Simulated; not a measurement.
# Ni2Si2Rh, a composed functional: a self-consistent calculation at fixed positions

Program: an electronic-structure code (development build), plane waves with its own PAW datasets. The cell is a known structure type with other elements put in, then strained and with its atoms displaced. It was generated, and needn't be a real material.

## Input

Lengths are in Å, energies in eV and positions fractional. Keys for the starting density, mixing and convergence are left out.

```yaml
crystal:
  lattice:
    - [0.028577, 3.714575, 0.042451]
    - [3.76478, 0.028577, 0.018099]
    - [1.874677, 1.819971, -4.586706]
  atoms:
    - { symbol: Ni, position: [0.686111, 0.262051, 0.487772] }
    - { symbol: Ni, position: [0.247113, 0.764176, 0.508443] }
    - { symbol: Si, position: [0.347112, 0.426297, 0.240676] }
    - { symbol: Si, position: [0.607413, 0.599813, 0.757254] }
    - { symbol: Rh, position: [0.965368, 0.985916, 0.038496] }
kpoints:
  mp_grid: { grid: [5, 5, 4], shift: [0.5, 0.0, 0.5] }
magnetization:
  spin_polarized: false
scf:
  occupations: { method: gaussian, width: 0.0207 }
  lower_state_search: "off"
hamiltonian:
  pseudopotentials: { kind: paw }
  xc: { exchange: { rpbe: 0.88, pbe: 0.12 }, correlation: pbe }
basis:
  ecutwfc: 420
```

## Result

- Free energy: -19375.5999 eV per cell, -3875.1200 eV per atom (its zero depends on the PAW datasets)
- Energy extrapolated to zero smearing: -19375.5997 eV per cell
- Valence electrons: 61
- k-points at the start of the run: 50
- Spin: not polarised

Electrons near each atom are the smooth valence density's integral over a sphere (radii in Å: Ni 1.38, Si 1.40, Rh 1.40). The spheres may overlap, only waves up to 11 Å⁻¹ are summed, and the values aren't ionic charges.

| Atom | Electrons |
|---|---|
| Ni 1 | 18.34 |
| Ni 2 | 18.32 |
| Si 3 | 4.21 |
| Si 4 | 4.04 |
| Rh 5 | 16.06 |

Long-wave Fourier components of the smooth valence density, as its integral over the cell times exp(-iG·r), in electrons:

| h k l | d, Å | Re | Im |
|---|---|---|---|
| 0 0 1 | 4.616 | -17.9 | -3.71 |
| 0 1 0 | 3.497 | 9.47 | 1.28 |
| 0 1 1 | 3.474 | 8.04 | -1.55 |
| 1 0 0 | 3.472 | 4.14 | 1.12 |
| 1 0 1 | 3.419 | 16.8 | 0.99 |
| 1 1 1 | 2.664 | -13.5 | -2.74 |
| 1 -1 0 | 2.624 | -13.2 | -5.70 |
| 1 0 -1 | 2.396 | 11.2 | 4.47 |
| 0 1 -1 | 2.393 | 9.91 | 2.64 |
| 0 1 2 | 2.372 | 11.6 | -3.50 |
| 1 0 2 | 2.344 | 1.17 | -3.89 |
| 1 1 0 | 2.330 | 30.9 | 5.45 |
| 0 0 2 | 2.308 | 29.8 | -3.32 |
| 1 -1 -1 | 2.290 | 29.5 | 9.28 |

This state isn't known to be the ground state.
